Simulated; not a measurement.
# Ag2Se4Al2, r2SCAN: a self-consistent calculation at fixed positions

Program: an electronic-structure code (development build), plane waves with its own PAW datasets. The cell is a slab in vacuum. It was generated, and needn't be a real material.

## Input

Lengths are in Å, energies in eV and positions fractional. Keys for the starting density, mixing and convergence are left out.

```yaml
crystal:
  lattice:
    - [6.845413, 0.0, 0.0]
    - [2.597168, -5.388338, 0.0]
    - [0.0, 0.0, 21.55460893]
  atoms:
    - { symbol: Ag, position: [0.010741, 0.007149, 0.39434722] }
    - { symbol: Ag, position: [0.852871, 0.100865, 0.57367823] }
    - { symbol: Se, position: [0.947806, 0.283473, 0.4771624] }
    - { symbol: Se, position: [0.560249, 0.942552, 0.53559003] }
    - { symbol: Se, position: [0.214258, 0.623175, 0.60565279] }
    - { symbol: Se, position: [0.331682, 0.595179, 0.4234299] }
    - { symbol: Al, position: [0.256478, 0.377969, 0.51709215] }
    - { symbol: Al, position: [0.676826, 0.665878, 0.44233809] }
kpoints:
  mp_grid: { grid: [3, 4, 1], shift: [0.0, 0.5, 0.0] }
magnetization:
  spin_polarized: false
scf:
  occupations: { method: fermi_dirac }
  lower_state_search: "off"
hamiltonian:
  pseudopotentials: { kind: paw }
  xc: r2scan
efield:
  axis: 3
  dipole_correction: true
basis:
  ecutwfc: 500
```

## Result

- Free energy: -38201.7897 eV per cell, -4775.2237 eV per atom (its zero depends on the PAW datasets)
- Energy extrapolated to zero smearing: -38201.7416 eV per cell
- Valence electrons: 108
- k-points at the start of the run: 6
- Spin: not polarised

Electrons near each atom are the smooth valence density's integral over a sphere (radii in Å: Ag 1.40, Se 1.40, Al 1.40). The spheres may overlap, only waves up to 11 Å⁻¹ are summed, and the values aren't ionic charges.

| Atom | Electrons |
|---|---|
| Ag 1 | 18.06 |
| Ag 2 | 17.89 |
| Se 3 | 15.27 |
| Se 4 | 14.97 |
| Se 5 | 14.90 |
| Se 6 | 15.02 |
| Al 7 | 1.98 |
| Al 8 | 1.89 |

Long-wave Fourier components of the smooth valence density, as its integral over the cell times exp(-iG·r), in electrons:

| h k l | d, Å | Re | Im |
|---|---|---|---|
| 0 0 1 | 21.555 | -95.0 | -0.14 |
| 0 0 2 | 10.777 | 61.2 | -0.41 |
| 0 0 3 | 7.185 | -20.0 | 1.88 |
| 1 0 0 | 6.167 | 22.5 | -4.75 |
| 1 0 1 | 5.929 | -21.8 | -3.47 |
| 1 0 -1 | 5.929 | -14.5 | 6.83 |
| 0 0 4 | 5.389 | -14.1 | -3.88 |
| 0 1 0 | 5.388 | 16.1 | -1.12 |
| 1 1 0 | 5.376 | 37.7 | 7.43 |
| 1 0 2 | 5.352 | 15.1 | 14.0 |
| 1 0 -2 | 5.352 | -0.89 | -2.32 |
| 0 1 1 | 5.228 | -15.5 | 1.48 |
| 0 1 -1 | 5.228 | -13.4 | 4.48 |
| 1 1 1 | 5.216 | -40.1 | -11.7 |

This state isn't known to be the ground state.
